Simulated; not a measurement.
# AuAgCs2Cl6, a composed functional: a self-consistent calculation at fixed positions

Program: an electronic-structure code (development build), plane waves with its own PAW datasets. The cell is a known structure type with other elements put in, at an estimated volume, with no exact symmetry. It was generated, and needn't be a real material.

## Input

Lengths are in Å, energies in eV and positions fractional. Keys for the starting density, mixing and convergence are left out.

```yaml
crystal:
  lattice:
    - [-0.05402743, 7.46190966, 0.00764528]
    - [7.53009265, -0.05402743, 0.01386904]
    - [3.72768758, 3.69823844, -5.59362832]
  atoms:
    - { symbol: Au, position: [0.99708, 0.005056, 0.99798] }
    - { symbol: Ag, position: [0.507329, 0.485034, 0.014705] }
    - { symbol: Cs, position: [0.745938, 0.267127, 0.490185] }
    - { symbol: Cs, position: [0.241267, 0.742318, 0.486125] }
    - { symbol: Cl, position: [0.292823, 0.271883, 0.422851] }
    - { symbol: Cl, position: [0.682501, 0.721717, 0.588362] }
    - { symbol: Cl, position: [0.206576, 0.209003, 0.006525] }
    - { symbol: Cl, position: [0.207927, 0.793205, 0.005346] }
    - { symbol: Cl, position: [0.806505, 0.803893, 0.951886] }
    - { symbol: Cl, position: [0.780129, 0.215172, 0.002525] }
kpoints:
  mp_grid: { grid: [3, 3, 3], shift: [0.5, 0.5, 0.0] }
magnetization:
  spin_polarized: false
scf:
  occupations: { method: gaussian, width: 0.0308 }
  lower_state_search: "off"
hamiltonian:
  pseudopotentials: { kind: paw }
  xc: { exchange: rpw86, correlation: pbe }
basis:
  ecutwfc: 420
```

## Result

- Free energy: -38897.8534 eV per cell, -3889.7853 eV per atom (its zero depends on the PAW datasets)
- Energy extrapolated to zero smearing: -38897.8534 eV per cell
- Valence electrons: 98
- k-points at the start of the run: 14
- Spin: not polarised

Electrons near each atom are the smooth valence density's integral over a sphere (radii in Å: Au 1.40, Ag 1.40, Cs 1.40, Cl 1.28). The spheres may overlap, only waves up to 11 Å⁻¹ are summed, and the values aren't ionic charges.

| Atom | Electrons |
|---|---|
| Au 1 | 18.09 |
| Ag 2 | 18.02 |
| Cs 3 | 6.65 |
| Cs 4 | 6.65 |
| Cl 5 | 6.25 |
| Cl 6 | 6.20 |
| Cl 7 | 6.29 |
| Cl 8 | 6.26 |
| Cl 9 | 6.23 |
| Cl 10 | 6.26 |

Long-wave Fourier components of the smooth valence density, as the integral over the cell of the density times exp(-iG·r), in electrons:

| h k l | d, Å | Re | Im |
|---|---|---|---|
| 0 1 0 | 6.261 | 3.20 | -2.33 |
| 0 1 1 | 6.239 | 1.02 | -0.24 |
| 1 0 0 | 6.217 | 2.11 | 0.73 |
| 1 0 1 | 6.205 | 1.60 | 2.90 |
| 0 0 1 | 5.604 | 32.9 | -0.70 |
| 1 -1 0 | 5.338 | 32.6 | -2.34 |
| 1 1 1 | 5.262 | 32.7 | -1.68 |
| 1 -1 1 | 3.868 | 28.6 | -0.56 |
| 1 -1 -1 | 3.863 | 30.9 | -2.78 |
| 1 1 0 | 3.844 | 30.6 | 0.54 |
| 1 1 2 | 3.828 | 29.1 | -2.59 |
| 0 2 1 | 3.765 | 29.2 | 1.07 |
| 2 0 1 | 3.731 | 28.7 | -0.39 |
| 0 1 -1 | 3.352 | 10.3 | -3.47 |

This state isn't known to be the ground state.
